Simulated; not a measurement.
# Pt2Pd2As2S4, r2SCAN: a self-consistent calculation at fixed positions

Program: an electronic-structure code (development build), plane waves with its own PAW datasets. The cell is a known structure type with other elements put in, at an estimated volume. It was generated, and needn't be a real material.

## Input

Lengths are in Å, energies in eV and positions fractional. Keys for the starting density, mixing and convergence are left out.

```yaml
crystal:
  lattice:
    - [3.79662623, 0.0, 0.0]
    - [1.89831311, -8.02386071, 0.0]
    - [0.0, 0.0, -5.91529781]
  atoms:
    - { symbol: Pt, position: [0.233, 0.64, 0.75] }
    - { symbol: Pt, position: [0.873, 0.36, 0.25] }
    - { symbol: Pd, position: [0.506, 0.092, 0.751] }
    - { symbol: Pd, position: [0.598, 0.908, 0.251] }
    - { symbol: As, position: [0.282, 0.54, 0.133] }
    - { symbol: As, position: [0.822, 0.46, 0.633] }
    - { symbol: S, position: [0.466, 0.168, 0.35] }
    - { symbol: S, position: [0.634, 0.832, 0.85] }
    - { symbol: S, position: [0.166, 0.768, 0.35] }
    - { symbol: S, position: [0.934, 0.232, 0.85] }
kpoints:
  mp_grid: { grid: [5, 3, 3], shift: [0.0, 0.5, 0.0] }
magnetization:
  spin_polarized: false
scf:
  occupations: { method: fermi_dirac }
  lower_state_search: "off"
hamiltonian:
  pseudopotentials: { kind: paw }
  xc: r2scan
basis:
  ecutwfc: 500
```

## Result

- Free energy: -52400.5625 eV per cell, -5240.0562 eV per atom (its zero depends on the PAW datasets)
- Energy extrapolated to zero smearing: -52400.4740 eV per cell
- Valence electrons: 126
- k-points at the start of the run: 23
- Spin: not polarised

Electrons near each atom are the smooth valence density's integral over a sphere (radii in Å: Pt 1.40, Pd 1.40, As 1.40, S 1.32). The spheres may overlap, only waves up to 11 Å⁻¹ are summed, and the values aren't ionic charges.

| Atom | Electrons |
|---|---|
| Pt 1 | 17.16 |
| Pt 2 | 17.16 |
| Pd 3 | 17.67 |
| Pd 4 | 17.67 |
| As 5 | 14.37 |
| As 6 | 14.37 |
| S 7 | 5.54 |
| S 8 | 5.54 |
| S 9 | 5.60 |
| S 10 | 5.60 |

Long-wave Fourier components of the smooth valence density, as its integral over the cell times exp(-iG·r), in electrons:

| h k l | d, Å | Re | Im |
|---|---|---|---|
| 0 1 0 | 8.024 | -13.7 | 0.00 |
| 0 1 1 | 4.761 | -0.61 | 3.46 |
| 0 1 -1 | 4.761 | 0.61 | 3.46 |
| 0 2 0 | 4.012 | 15.7 | 0.00 |
| 1 0 0 | 3.695 | -12.2 | 4.04 |
| 1 1 0 | 3.695 | -12.2 | 4.04 |
| 0 2 1 | 3.320 | 35.4 | -4.83 |
| 0 2 -1 | 3.320 | -35.4 | -4.83 |
| 1 0 1 | 3.134 | 3.28 | -11.8 |
| 1 0 -1 | 3.134 | -9.76 | -6.99 |
| 1 1 1 | 3.134 | -3.28 | 11.8 |
| 1 1 -1 | 3.134 | 9.76 | 6.99 |
| 1 2 0 | 3.096 | -45.0 | 15.3 |
| 1 -1 0 | 3.096 | -45.0 | 15.3 |

This state isn't known to be the ground state.
